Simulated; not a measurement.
# Na2Fe2F6, PBE +U: a self-consistent calculation at fixed positions

Program: an electronic-structure code (development build), plane waves with its own PAW datasets. The cell is strained, with displaced atoms. It was generated, and needn't be a real material.

## Input

Lengths are in Å, energies in eV and positions fractional. Keys for the starting density, mixing and convergence are left out.

```yaml
crystal:
  lattice:
    - [3.045314, 0.001, 0.001428]
    - [1.521031, -4.940731, 0.003587]
    - [-0.003395, 0.004198, -7.226147]
  atoms:
    - { symbol: Na, position: [0.727351, 0.529062, 0.77314] }
    - { symbol: Na, position: [0.30068, 0.5198, 0.254241] }
    - { symbol: Fe, position: [0.954457, 0.944246, 0.994614] }
    - { symbol: Fe, position: [0.033029, 0.997976, 0.494284] }
    - { symbol: F, position: [0.070645, 0.815242, 0.738224] }
    - { symbol: F, position: [0.927214, 0.152607, 0.257319] }
    - { symbol: F, position: [0.662811, 0.72876, 0.072592] }
    - { symbol: F, position: [0.382424, 0.249724, 0.545555] }
    - { symbol: F, position: [0.28958, 0.256203, 0.953095] }
    - { symbol: F, position: [0.658567, 0.760357, 0.453292] }
kpoints:
  mp_grid: { grid: [6, 4, 3], shift: [0.0, 0.5, 0.0] }
magnetization:
  spin_polarized: true
scf:
  occupations: { method: fermi_dirac }
hamiltonian:
  pseudopotentials: { kind: paw }
  xc: pbe
  hubbard:
    projectors: all-electron-ortho-atomic
    sites: [{ species: Fe, l: d, u: 1.83, j: 0.96 }]
basis:
  ecutwfc: 420
```

## Result

- Free energy: -16787.4438 eV per cell, -1678.7444 eV per atom (its zero depends on the PAW datasets)
- Energy extrapolated to zero smearing: -16787.4144 eV per cell
- Valence electrons: 92
- k-points at the start of the run: 36
- Spin: collinear
- Total spin moment of the cell: about 0.2 μB

Electrons near each atom are the smooth valence density's integral over a sphere (radii in Å: Na 1.40, Fe 1.40, F 0.96). The spheres may overlap, only waves up to 11 Å⁻¹ are summed, and the values aren't ionic charges. The spin moments are the program's own, from other spheres that don't overlap.

| Atom | Electrons | Spin moment, μB |
|---|---|---|
| Na 1 | 8.58 | 0.00 |
| Na 2 | 8.45 | 0.00 |
| Fe 3 | 16.10 | -2.95 |
| Fe 4 | 16.21 | 3.30 |
| F 5 | 6.80 | 0.00 |
| F 6 | 6.76 | 0.05 |
| F 7 | 6.84 | -0.12 |
| F 8 | 6.76 | 0.09 |
| F 9 | 6.71 | -0.07 |
| F 10 | 6.79 | 0.10 |

Long-wave Fourier components of the smooth valence density, as its integral over the cell times exp(-iG·r), in electrons:

| h k l | d, Å | Re | Im |
|---|---|---|---|
| 0 0 1 | 7.226 | -0.28 | -1.19 |
| 0 1 0 | 4.941 | 16.8 | 7.71 |
| 0 1 -1 | 4.081 | -0.08 | 4.68 |
| 0 1 1 | 4.077 | -6.56 | 2.97 |
| 0 0 2 | 3.613 | 17.4 | 2.52 |
| 0 1 -2 | 2.918 | 27.0 | 0.29 |
| 0 1 2 | 2.915 | 30.4 | 0.14 |
| 1 0 0 | 2.911 | 17.2 | 1.42 |
| 1 1 0 | 2.910 | 13.5 | 4.35 |
| 1 0 -1 | 2.700 | 4.26 | 3.05 |
| 1 1 -1 | 2.700 | -5.34 | 7.58 |
| 1 0 1 | 2.700 | -0.43 | 6.32 |
| 1 1 1 | 2.698 | -0.94 | 1.37 |
| 0 2 0 | 2.471 | 5.12 | 1.82 |

A later search on this cell and these settings reached a state 1.4 meV per atom lower, so the state above isn't the ground state.
